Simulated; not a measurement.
# Co2F4, HSE06: a self-consistent calculation at fixed positions

Program: an electronic-structure code (development build), plane waves with its own PAW datasets. The cell is a known structure type with other elements put in, at an estimated volume. It was generated, and needn't be a real material.

## Input

Lengths are in Å, energies in eV and positions fractional. Keys for the starting density, mixing and convergence are left out.

```yaml
crystal:
  lattice:
    - [4.431364, 0.0, 0.0]
    - [0.0, 4.431364, 0.0]
    - [0.0, 0.0, 2.925486]
  atoms:
    - { symbol: Co, position: [0.0, 0.0, 0.0] }
    - { symbol: Co, position: [0.5, 0.5, 0.5] }
    - { symbol: F, position: [0.303, 0.303, 0.0] }
    - { symbol: F, position: [0.197, 0.803, 0.5] }
    - { symbol: F, position: [0.697, 0.697, 0.0] }
    - { symbol: F, position: [0.803, 0.197, 0.5] }
kpoints:
  mp_grid: { grid: [3, 3, 4], shift: [0, 0, 0] }
magnetization:
  spin_polarized: false
scf:
  occupations: { method: fermi_dirac, width: 0.0222 }
hamiltonian:
  pseudopotentials: { kind: paw }
  xc: hse06
basis:
  ecutwfc: 420
```

## Result

The hybrid ran on the mesh above. Its free energy and density were then corrected to a 4×4×6 mesh, by adding the change that a PBE run showed between the two meshes.

- Free energy: -13478.3821 eV per cell, -2246.3970 eV per atom (its zero depends on the PAW datasets)
- Valence electrons: 62
- k-points at the start of the run: 9
- Spin: not polarised

Electrons near each atom are the smooth valence density's integral over a sphere (radii in Å: Co 1.39, F 0.96). The spheres may overlap, only waves up to 11 Å⁻¹ are summed, and the values aren't ionic charges.

| Atom | Electrons |
|---|---|
| Co 1 | 17.53 |
| Co 2 | 17.53 |
| F 3 | 6.83 |
| F 4 | 6.83 |
| F 5 | 6.83 |
| F 6 | 6.83 |

Long-wave Fourier components of the smooth valence density, as its integral over the cell times exp(-iG·r), in electrons:

| h k l | d, Å | Re | Im |
|---|---|---|---|
| 1 1 0 | 3.133 | 27.9 | 0.00 |
| 1 -1 0 | 3.133 | 27.9 | 0.00 |
| 0 1 1 | 2.441 | 16.1 | 0.00 |
| 0 1 -1 | 2.441 | 16.1 | 0.00 |
| 1 0 1 | 2.441 | 16.1 | 0.00 |
| 1 0 -1 | 2.441 | 16.1 | 0.00 |
| 0 2 0 | 2.216 | 7.10 | 0.00 |
| 2 0 0 | 2.216 | 7.10 | 0.00 |
| 1 1 1 | 2.138 | -15.2 | 0.00 |
| 1 1 -1 | 2.138 | -15.2 | 0.00 |
| 1 -1 1 | 2.138 | 15.2 | 0.00 |
| 1 -1 -1 | 2.138 | 15.2 | 0.00 |
| 1 2 0 | 1.982 | 9.39 | 0.00 |
| 1 -2 0 | 1.982 | -9.39 | 0.00 |

This state isn't known to be the ground state.
